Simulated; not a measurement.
# O6Cu3LuBa2, a composed functional: a self-consistent calculation at fixed positions

Program: an electronic-structure code (development build), plane waves with its own PAW datasets. The cell is disordered. It was generated, and needn't be a real material.

## Input

Lengths are in Å, energies in eV and positions fractional. Keys for the starting density, mixing and convergence are left out.

```yaml
crystal:
  lattice:
    - [5.348109, 0.558429, -0.283034]
    - [-1.158003, 6.123188, 0.540964]
    - [0.820307, 0.634608, 5.552035]
  atoms:
    - { symbol: O, position: [0.192909, 0.67493, 0.121084] }
    - { symbol: O, position: [0.64736, 0.486327, 0.449323] }
    - { symbol: Cu, position: [0.018404, 0.766284, 0.778248] }
    - { symbol: Cu, position: [0.663121, 0.483478, 0.795349] }
    - { symbol: Lu, position: [0.067483, 0.411615, 0.505787] }
    - { symbol: Ba, position: [0.127434, 0.082407, 0.102756] }
    - { symbol: Ba, position: [0.499201, 0.064308, 0.560875] }
    - { symbol: Cu, position: [0.465557, 0.460278, 0.173132] }
    - { symbol: O, position: [0.455352, 0.739906, 0.918253] }
    - { symbol: O, position: [0.306096, 0.761606, 0.359838] }
    - { symbol: O, position: [0.803031, 0.18045, 0.830912] }
    - { symbol: O, position: [0.867875, 0.718167, 0.308049] }
kpoints:
  mp_grid: { grid: [4, 3, 3], shift: [0.5, 0.0, 0.5] }
magnetization:
  spin_polarized: false
scf:
  occupations: { method: gaussian, width: 0.0144 }
  lower_state_search: "off"
hamiltonian:
  pseudopotentials: { kind: paw }
  xc: { exchange: r2scan, correlation: pbe }
basis:
  ecutwfc: 500
```

## Result

- Free energy: -49960.9823 eV per cell, -4163.4152 eV per atom (its zero depends on the PAW datasets)
- Energy extrapolated to zero smearing: -49960.9816 eV per cell
- Valence electrons: 138
- k-points at the start of the run: 18
- Spin: not polarised

Electrons near each atom are the smooth valence density's integral over a sphere (radii in Å: O 0.95, Cu 1.40, Lu 1.40, Ba 1.40). The spheres may overlap, only waves up to 11 Å⁻¹ are summed, and the values aren't ionic charges.

| Atom | Electrons |
|---|---|
| O 1 | 5.52 |
| O 2 | 5.62 |
| Cu 3 | 18.25 |
| Cu 4 | 18.81 |
| Lu 5 | 22.92 |
| Ba 6 | 7.49 |
| Ba 7 | 7.51 |
| Cu 8 | 18.94 |
| O 9 | 5.55 |
| O 10 | 5.58 |
| O 11 | 5.64 |
| O 12 | 5.47 |

Long-wave Fourier components of the smooth valence density, as its integral over the cell times exp(-iG·r), in electrons:

| h k l | d, Å | Re | Im |
|---|---|---|---|
| 0 1 0 | 6.131 | -45.3 | 9.29 |
| 0 0 1 | 5.527 | -5.86 | 10.3 |
| 1 0 0 | 5.325 | 5.86 | -2.61 |
| 0 1 1 | 4.527 | 3.71 | 16.1 |
| 1 -1 0 | 4.251 | 3.13 | -16.8 |
| 1 0 1 | 4.090 | -38.9 | 18.2 |
| 1 1 0 | 3.824 | 18.4 | 0.97 |
| 0 1 -1 | 3.783 | 13.4 | 7.06 |
| 1 0 -1 | 3.622 | 5.07 | -12.2 |
| 1 1 1 | 3.485 | 38.1 | 2.33 |
| 1 -1 -1 | 3.415 | 1.18 | 1.39 |
| 1 -1 1 | 3.326 | 37.6 | -22.9 |
| 0 2 0 | 3.066 | 10.6 | 15.4 |
| 0 2 1 | 2.911 | -8.25 | -24.2 |

This state isn't known to be the ground state.
